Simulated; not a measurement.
# K2Cu2As2, a composed functional +U: a self-consistent calculation at fixed positions

Program: an electronic-structure code (development build), plane waves with its own PAW datasets. The cell is a known structure type with other elements put in, at an estimated volume. It was generated, and needn't be a real material.

## Input

Lengths are in Å, energies in eV and positions fractional. Keys for the starting density, mixing and convergence are left out.

```yaml
crystal:
  lattice:
    - [3.86956875, 0.0, 0.0]
    - [-1.93478438, 3.35114832, 0.0]
    - [0.0, 0.0, 12.08980813]
  atoms:
    - { symbol: K, position: [0.3333, 0.6667, 0.0] }
    - { symbol: K, position: [0.6666, 0.3333, 0.5] }
    - { symbol: Cu, position: [0.0, 0.0, 0.2823] }
    - { symbol: Cu, position: [0.0, 0.0, 0.7823] }
    - { symbol: As, position: [0.3333, 0.6667, 0.6795] }
    - { symbol: As, position: [0.6666, 0.3333, 0.1795] }
kpoints:
  mp_grid: { grid: [5, 5, 2], shift: [0.0, 0.0, 0.0] }
magnetization:
  spin_polarized: false
scf:
  occupations: { method: methfessel_paxton, width: 0.069 }
  lower_state_search: "off"
hamiltonian:
  pseudopotentials: { kind: paw }
  xc:
    exchange: { pbe: { weight: 1.0, kappa: 1.243, mu: 0.174 } }
    correlation: pbe
  hubbard:
    projectors: all-electron-ortho-atomic
    sites: [{ species: Cu, l: d, u_eff: 3.05 }]
basis:
  ecutwfc: 420
```

## Result

- Free energy: -25943.3313 eV per cell, -4323.8885 eV per atom (its zero depends on the PAW datasets)
- Energy extrapolated to zero smearing: -25943.3306 eV per cell
- Valence electrons: 86
- k-points at the start of the run: 18
- Spin: not polarised

Electrons near each atom are the smooth valence density's integral over a sphere (radii in Å: K 1.40, Cu 1.40, As 1.40). The spheres may overlap, only waves up to 11 Å⁻¹ are summed, and the values aren't ionic charges.

| Atom | Electrons |
|---|---|
| K 1 | 7.86 |
| K 2 | 7.86 |
| Cu 3 | 18.33 |
| Cu 4 | 18.33 |
| As 5 | 13.94 |
| As 6 | 13.94 |

Eigenvalues of the Hubbard occupation matrices (for one spin):

- Cu 3 3d: 0.97 0.97 0.99 0.99 0.99
- Cu 4 3d: 0.97 0.97 0.99 0.99 0.99

Long-wave Fourier components of the smooth valence density, as its integral over the cell times exp(-iG·r), in electrons:

| h k l | d, Å | Re | Im |
|---|---|---|---|
| 0 0 2 | 6.045 | -34.7 | -7.02 |
| 0 1 0 | 3.351 | 14.1 | 0.00 |
| 1 0 0 | 3.351 | 14.1 | -0.01 |
| 1 -1 0 | 3.351 | 14.1 | -0.01 |
| 0 1 1 | 3.229 | -16.4 | 1.50 |
| 0 1 -1 | 3.229 | 16.4 | 1.50 |
| 1 0 1 | 3.229 | 16.4 | -1.50 |
| 1 0 -1 | 3.229 | -16.4 | -1.50 |
| 1 -1 1 | 3.229 | -16.4 | 1.50 |
| 1 -1 -1 | 3.229 | 16.4 | 1.50 |
| 0 0 4 | 3.022 | 26.2 | -1.80 |
| 0 1 2 | 2.931 | -25.2 | 18.9 |
| 0 1 -2 | 2.931 | -25.2 | -18.9 |
| 1 0 2 | 2.931 | -25.2 | 18.9 |

This state isn't known to be the ground state.
